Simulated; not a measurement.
# P2S4N6, a composed functional: a self-consistent calculation at fixed positions

Program: an electronic-structure code (development build), plane waves with its own PAW datasets. The cell is a known structure type with other elements put in, at an estimated volume. It was generated, and needn't be a real material.

## Input

Lengths are in Å, energies in eV and positions fractional. Keys for the starting density, mixing and convergence are left out.

```yaml
crystal:
  lattice:
    - [5.092907, 2.940724, 0.0]
    - [5.092907, -2.940724, 0.0]
    - [0.0, 0.0, -4.950437]
  atoms:
    - { symbol: P, position: [0.366, 0.634, 0.0] }
    - { symbol: P, position: [0.634, 0.366, 0.5] }
    - { symbol: S, position: [0.986, 0.348, 0.062] }
    - { symbol: S, position: [0.014, 0.652, 0.562] }
    - { symbol: S, position: [0.652, 0.014, 0.062] }
    - { symbol: S, position: [0.348, 0.986, 0.562] }
    - { symbol: "N", position: [0.324, 0.676, 0.616] }
    - { symbol: "N", position: [0.676, 0.324, 0.116] }
    - { symbol: "N", position: [0.903, 0.397, 0.594] }
    - { symbol: "N", position: [0.097, 0.603, 0.094] }
    - { symbol: "N", position: [0.603, 0.097, 0.594] }
    - { symbol: "N", position: [0.397, 0.903, 0.094] }
kpoints:
  mp_grid: { grid: [4, 4, 4], shift: [0.0, 0.0, 0.5] }
magnetization:
  spin_polarized: false
scf:
  occupations: { method: fermi_dirac }
  lower_state_search: "off"
hamiltonian:
  pseudopotentials: { kind: paw }
  xc: { exchange: { b88: 0.56, pbe: 0.44 }, correlation: pbe }
basis:
  ecutwfc: 420
```

## Result

- Free energy: -7420.9814 eV per cell, -618.4151 eV per atom (its zero depends on the PAW datasets)
- Energy extrapolated to zero smearing: -7420.8573 eV per cell
- Valence electrons: 64
- k-points at the start of the run: 14
- Spin: not polarised

Electrons near each atom are the smooth valence density's integral over a sphere (radii in Å: P 1.39, S 1.32, N 1.02). The spheres may overlap, only waves up to 11 Å⁻¹ are summed, and the values aren't ionic charges.

| Atom | Electrons |
|---|---|
| P 1 | 5.82 |
| P 2 | 5.82 |
| S 3 | 5.32 |
| S 4 | 5.32 |
| S 5 | 5.32 |
| S 6 | 5.32 |
| N 7 | 4.97 |
| N 8 | 4.97 |
| N 9 | 4.81 |
| N 10 | 4.81 |
| N 11 | 4.81 |
| N 12 | 4.81 |

Long-wave Fourier components of the smooth valence density, as the integral over the cell of the density times exp(-iG·r), in electrons:

| h k l | d, Å | Re | Im |
|---|---|---|---|
| 1 0 0 | 5.093 | -4.32 | 0.00 |
| 0 1 0 | 5.093 | -4.32 | 0.00 |
| 1 1 0 | 5.093 | 0.90 | 0.00 |
| 0 1 1 | 3.550 | -1.66 | 0.38 |
| 0 1 -1 | 3.550 | 1.66 | 0.38 |
| 1 0 1 | 3.550 | 1.66 | -0.38 |
| 1 0 -1 | 3.550 | -1.66 | -0.38 |
| 1 -1 0 | 2.941 | -23.3 | 0.00 |
| 2 1 0 | 2.941 | -9.42 | 0.00 |
| 1 2 0 | 2.941 | -9.42 | 0.00 |
| 2 0 0 | 2.547 | 2.11 | 0.00 |
| 0 2 0 | 2.547 | 2.11 | 0.00 |
| 2 2 0 | 2.546 | -5.67 | 0.00 |
| 1 -1 1 | 2.528 | -1.29 | 3.02 |

This state isn't known to be the ground state.
